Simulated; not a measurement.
# SnGaAl2Sr3, a composed functional: a self-consistent calculation at fixed positions

Program: an electronic-structure code (development build), plane waves with its own PAW datasets. The cell is a crystal's, with a point defect. It was generated, and needn't be a real material.

## Input

Lengths are in Å, energies in eV and positions fractional. Keys for the starting density, mixing and convergence are left out.

```yaml
crystal:
  lattice:
    - [-0.007793, -0.028905, 4.772435]
    - [4.431362, -0.037418, -0.007038]
    - [2.136634, 9.560703, -2.447602]
  atoms:
    - { symbol: Sn, position: [0.337488, 0.64972, 0.695002] }
    - { symbol: Ga, position: [0.668187, 0.366128, 0.297168] }
    - { symbol: Al, position: [0.402229, 0.080948, 0.868753] }
    - { symbol: Al, position: [0.531316, 0.905718, 0.121182] }
    - { symbol: Sr, position: [0.067389, 0.525806, 0.019793] }
    - { symbol: Sr, position: [0.220898, 0.848485, 0.363335] }
    - { symbol: Sr, position: [0.78247, 0.18504, 0.631548] }
kpoints:
  mp_grid: { grid: [4, 4, 2], shift: [0.0, 0.0, 0.0] }
magnetization:
  spin_polarized: false
scf:
  occupations: { method: cold, width: 0.0551 }
  lower_state_search: "off"
hamiltonian:
  pseudopotentials: { kind: paw }
  xc:
    exchange: { pbe: { weight: 1.0, kappa: 1.19, mu: 0.1568 } }
    correlation: pbe
basis:
  ecutwfc: 420
```

## Result

- Free energy: -21314.1079 eV per cell, -3044.8726 eV per atom (its zero depends on the PAW datasets)
- Energy extrapolated to zero smearing: -21314.1079 eV per cell
- Valence electrons: 63
- k-points at the start of the run: 20
- Spin: not polarised

Electrons near each atom are the smooth valence density's integral over a sphere (radii in Å: Sn 1.40, Ga 1.40, Al 1.40, Sr 1.40). The spheres may overlap, only waves up to 11 Å⁻¹ are summed, and the values aren't ionic charges.

| Atom | Electrons |
|---|---|
| Sn 1 | 12.39 |
| Ga 2 | 11.95 |
| Al 3 | 2.08 |
| Al 4 | 2.10 |
| Sr 5 | 8.05 |
| Sr 6 | 8.06 |
| Sr 7 | 8.09 |

Long-wave Fourier components of the smooth valence density, as its integral over the cell times exp(-iG·r), in electrons:

| h k l | d, Å | Re | Im |
|---|---|---|---|
| 0 0 1 | 9.563 | -7.51 | -0.75 |
| 0 0 2 | 4.782 | -12.6 | -2.68 |
| 1 0 -1 | 4.644 | -2.46 | -2.24 |
| 1 0 0 | 4.617 | -5.04 | -3.17 |
| 0 1 0 | 4.333 | -11.1 | 1.04 |
| 0 1 1 | 4.300 | -10.8 | 2.13 |
| 1 0 -2 | 3.843 | 11.8 | -2.07 |
| 1 0 1 | 3.798 | 13.6 | -3.06 |
| 0 1 -1 | 3.668 | 2.17 | 0.03 |
| 0 1 2 | 3.610 | 4.56 | 3.20 |
| 1 -1 -1 | 3.252 | 21.9 | 1.36 |
| 1 1 0 | 3.242 | 22.0 | -0.06 |
| 0 0 3 | 3.188 | 26.7 | 0.02 |
| 1 1 -1 | 3.090 | -11.6 | 3.53 |

This state isn't known to be the ground state.
